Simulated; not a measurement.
# PdSnHf, PBE with spin-orbit coupling: a self-consistent calculation at fixed positions

Program: an electronic-structure code (development build), plane waves with its own PAW datasets. The cell is a known structure type with other elements put in, at an estimated volume. It was generated, and needn't be a real material.

## Input

Lengths are in Å, energies in eV and positions fractional. Keys for the starting density, mixing and convergence are left out.

```yaml
crystal:
  lattice:
    - [0.0, 3.183067, 3.183067]
    - [3.183067, 0.0, 3.183067]
    - [3.183067, 3.183067, 0.0]
  atoms:
    - { symbol: Pd, position: [0.5, 0.5, 0.5] }
    - { symbol: Sn, position: [0.0, 0.0, 0.0] }
    - { symbol: Hf, position: [0.25, 0.25, 0.25] }
kpoints:
  mp_grid: { grid: [5, 5, 5], shift: [0.0, 0.0, 0.0] }
magnetization:
  noncollinear: true
  spin_orbit: true
scf:
  occupations: { method: fermi_dirac }
hamiltonian:
  pseudopotentials: { kind: paw_fr }
  xc: pbe
basis:
  ecutwfc: 420
```

## Result

- Free energy: -28741.3433 eV per cell, -9580.4478 eV per atom (its zero depends on the PAW datasets)
- Energy extrapolated to zero smearing: -28741.3136 eV per cell
- Valence electrons: 58
- k-points at the start of the run: 10
- Spin: spinor wavefunctions, with every site's spin moment under 0.01 μB

Electrons near each atom are the smooth valence density's integral over a sphere (radii in Å: Pd 1.40, Sn 1.40, Hf 1.40). The spheres may overlap, only waves up to 11 Å⁻¹ are summed, and the values aren't ionic charges.

| Atom | Electrons |
|---|---|
| Pd 1 | 17.34 |
| Sn 2 | 12.53 |
| Hf 3 | 24.15 |

Long-wave Fourier components of the smooth valence density, as its integral over the cell times exp(-iG·r), in electrons:

| h k l | d, Å | Re | Im |
|---|---|---|---|
| 0 0 1 | 3.675 | -3.80 | -19.5 |
| 0 1 0 | 3.675 | -3.80 | -19.5 |
| 1 0 0 | 3.675 | -3.80 | -19.5 |
| 1 1 1 | 3.675 | -3.80 | 19.5 |
| 0 1 1 | 3.183 | 2.70 | 0.00 |
| 1 0 1 | 3.183 | 2.70 | 0.00 |
| 1 1 0 | 3.183 | 2.70 | 0.00 |
| 0 1 -1 | 2.251 | 28.5 | 0.00 |
| 1 0 -1 | 2.251 | 28.5 | 0.00 |
| 1 1 2 | 2.251 | 28.5 | 0.00 |
| 1 2 1 | 2.251 | 28.5 | 0.00 |
| 1 -1 0 | 2.251 | 28.5 | 0.00 |
| 2 1 1 | 2.251 | 28.5 | 0.00 |
| 0 1 2 | 1.919 | -2.01 | 11.5 |

This state isn't known to be the ground state.
